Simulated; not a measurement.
# Ga2Mn2Na2, HSE06: a self-consistent calculation at fixed positions

Program: an electronic-structure code (development build), plane waves with its own PAW datasets. The cell is a known structure type with other elements put in, then strained and with its atoms displaced. It was generated, and needn't be a real material.

## Input

Lengths are in Å, energies in eV and positions fractional. Keys for the starting density, mixing and convergence are left out.

```yaml
crystal:
  lattice:
    - [4.223794, 0.001681, 0.001522]
    - [0.001681, 4.226293, -0.00191]
    - [0.002562, -0.003214, 7.115252]
  atoms:
    - { symbol: Ga, position: [0.978341, 0.498177, 0.198228] }
    - { symbol: Ga, position: [0.482705, 0.998809, 0.807662] }
    - { symbol: Mn, position: [0.988467, 0.991199, 0.994682], spin: 4.5 }
    - { symbol: Mn, position: [0.533744, 0.513127, 0.009125], spin: 4.5 }
    - { symbol: Na, position: [0.999708, 0.523052, 0.63148] }
    - { symbol: Na, position: [0.507418, 0.005962, 0.355431] }
kpoints:
  mp_grid: { grid: [3, 3, 2], shift: [0, 0, 0] }
magnetization:
  spin_polarized: true
scf:
  occupations: { method: gaussian, width: 0.0127 }
hamiltonian:
  pseudopotentials: { kind: paw }
  xc: hse06
basis:
  ecutwfc: 420
```

## Result

The hybrid ran on the mesh above. Its free energy and density were then corrected to a 4×4×3 mesh, by adding the change that a PBE run showed between the two meshes.

- Free energy: -18335.2872 eV per cell, -3055.8812 eV per atom (its zero depends on the PAW datasets)
- Valence electrons: 74
- k-points at the start of the run: 10
- Spin: collinear
- Total spin moment of the cell: about 7.1 μB

Electrons near each atom are the smooth valence density's integral over a sphere (radii in Å: Ga 1.40, Mn 1.40, Na 1.40). The spheres may overlap, only waves up to 11 Å⁻¹ are summed, and the values aren't ionic charges. The spin moments are the program's own, from other spheres that don't overlap.

| Atom | Electrons | Spin moment, μB |
|---|---|---|
| Ga 1 | 12.25 | -0.15 |
| Ga 2 | 12.20 | -0.20 |
| Mn 3 | 14.24 | 3.88 |
| Mn 4 | 14.25 | 3.77 |
| Na 5 | 8.28 | -0.03 |
| Na 6 | 8.30 | -0.04 |

Long-wave Fourier components of the smooth valence density, as its integral over the cell times exp(-iG·r), in electrons:

| h k l | d, Å | Re | Im |
|---|---|---|---|
| 0 0 1 | 7.115 | 25.1 | -0.93 |
| 0 1 0 | 4.226 | 0.09 | 2.46 |
| 1 0 0 | 4.224 | 0.21 | 4.14 |
| 0 1 -1 | 3.635 | 1.92 | -8.05 |
| 1 0 1 | 3.633 | 2.14 | -3.69 |
| 0 1 1 | 3.632 | -0.34 | 10.1 |
| 1 0 -1 | 3.631 | -3.30 | 9.93 |
| 0 0 2 | 3.558 | 4.76 | -0.16 |
| 1 1 0 | 2.989 | -11.1 | -2.58 |
| 1 -1 0 | 2.986 | -10.7 | -4.12 |
| 1 1 -1 | 2.756 | 22.1 | -3.55 |
| 1 1 1 | 2.755 | 20.7 | -3.08 |
| 1 -1 1 | 2.755 | 22.3 | -0.91 |
| 1 -1 -1 | 2.752 | 21.4 | -1.42 |

This state isn't known to be the ground state.
